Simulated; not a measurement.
# Bi2Pr2Zn2Te6, PBE: a self-consistent calculation at fixed positions

Program: an electronic-structure code (development build), plane waves with its own PAW datasets. The cell is a known structure type with other elements put in, then strained and with its atoms displaced. It was generated, and needn't be a real material.

## Input

Lengths are in Å, energies in eV and positions fractional. Keys for the starting density, mixing and convergence are left out.

```yaml
crystal:
  lattice:
    - [4.332482, 0.001753, 0.025068]
    - [2.162991, -7.984344, -0.026966]
    - [-0.066608, -0.056612, -11.697924]
  atoms:
    - { symbol: Bi, position: [0.766716, 0.514746, 0.752992] }
    - { symbol: Bi, position: [0.234448, 0.488948, 0.250587] }
    - { symbol: Pr, position: [0.036282, 0.99579, 0.990325] }
    - { symbol: Pr, position: [0.012448, 0.99489, 0.490579] }
    - { symbol: Zn, position: [0.470914, 0.069813, 0.757432] }
    - { symbol: Zn, position: [0.542555, 0.908632, 0.252747] }
    - { symbol: Te, position: [0.387367, 0.258063, 0.942704] }
    - { symbol: Te, position: [0.636102, 0.741879, 0.441799] }
    - { symbol: Te, position: [0.628724, 0.754958, 0.055218] }
    - { symbol: Te, position: [0.366596, 0.265254, 0.566031] }
    - { symbol: Te, position: [0.091215, 0.8811, 0.749062] }
    - { symbol: Te, position: [0.946839, 0.11482, 0.245615] }
kpoints:
  mp_grid: { grid: [4, 3, 2], shift: [0.0, 0.0, 0.0] }
magnetization:
  spin_polarized: false
scf:
  occupations: { method: fermi_dirac }
  lower_state_search: "off"
hamiltonian:
  pseudopotentials: { kind: paw }
  xc: pbe
basis:
  ecutwfc: 420
```

## Result

- Free energy: -87183.8700 eV per cell, -7265.3225 eV per atom (its zero depends on the PAW datasets)
- Energy extrapolated to zero smearing: -87183.2638 eV per cell
- Valence electrons: 176
- k-points at the start of the run: 14
- Spin: not polarised

Electrons near each atom are the smooth valence density's integral over a sphere (radii in Å: Bi 1.40, Pr 1.40, Zn 1.40, Te 1.40). The spheres may overlap, only waves up to 11 Å⁻¹ are summed, and the values aren't ionic charges.

| Atom | Electrons |
|---|---|
| Bi 1 | 12.57 |
| Bi 2 | 12.57 |
| Pr 3 | 10.51 |
| Pr 4 | 10.45 |
| Zn 5 | 11.30 |
| Zn 6 | 11.29 |
| Te 7 | 14.14 |
| Te 8 | 14.18 |
| Te 9 | 14.19 |
| Te 10 | 14.09 |
| Te 11 | 14.23 |
| Te 12 | 14.19 |

Long-wave Fourier components of the smooth valence density, as its integral over the cell times exp(-iG·r), in electrons:

| h k l | d, Å | Re | Im |
|---|---|---|---|
| 0 0 1 | 11.697 | 1.32 | 0.89 |
| 0 1 0 | 7.985 | 34.6 | 2.61 |
| 0 1 1 | 6.625 | 12.1 | -1.06 |
| 0 1 -1 | 6.565 | -8.08 | -0.72 |
| 0 0 2 | 5.848 | -13.0 | 2.73 |
| 0 1 2 | 4.740 | 0.47 | 1.89 |
| 0 1 -2 | 4.696 | 3.48 | -2.02 |
| 1 0 0 | 4.182 | -12.8 | -3.22 |
| 1 1 0 | 4.180 | -16.6 | -2.88 |
| 0 2 0 | 3.993 | 1.83 | 4.82 |
| 1 0 -1 | 3.955 | -8.29 | 1.74 |
| 1 1 -1 | 3.947 | 4.07 | -0.91 |
| 1 1 1 | 3.926 | -4.06 | 0.14 |
| 1 0 1 | 3.921 | 4.78 | -2.42 |

This state isn't known to be the ground state.
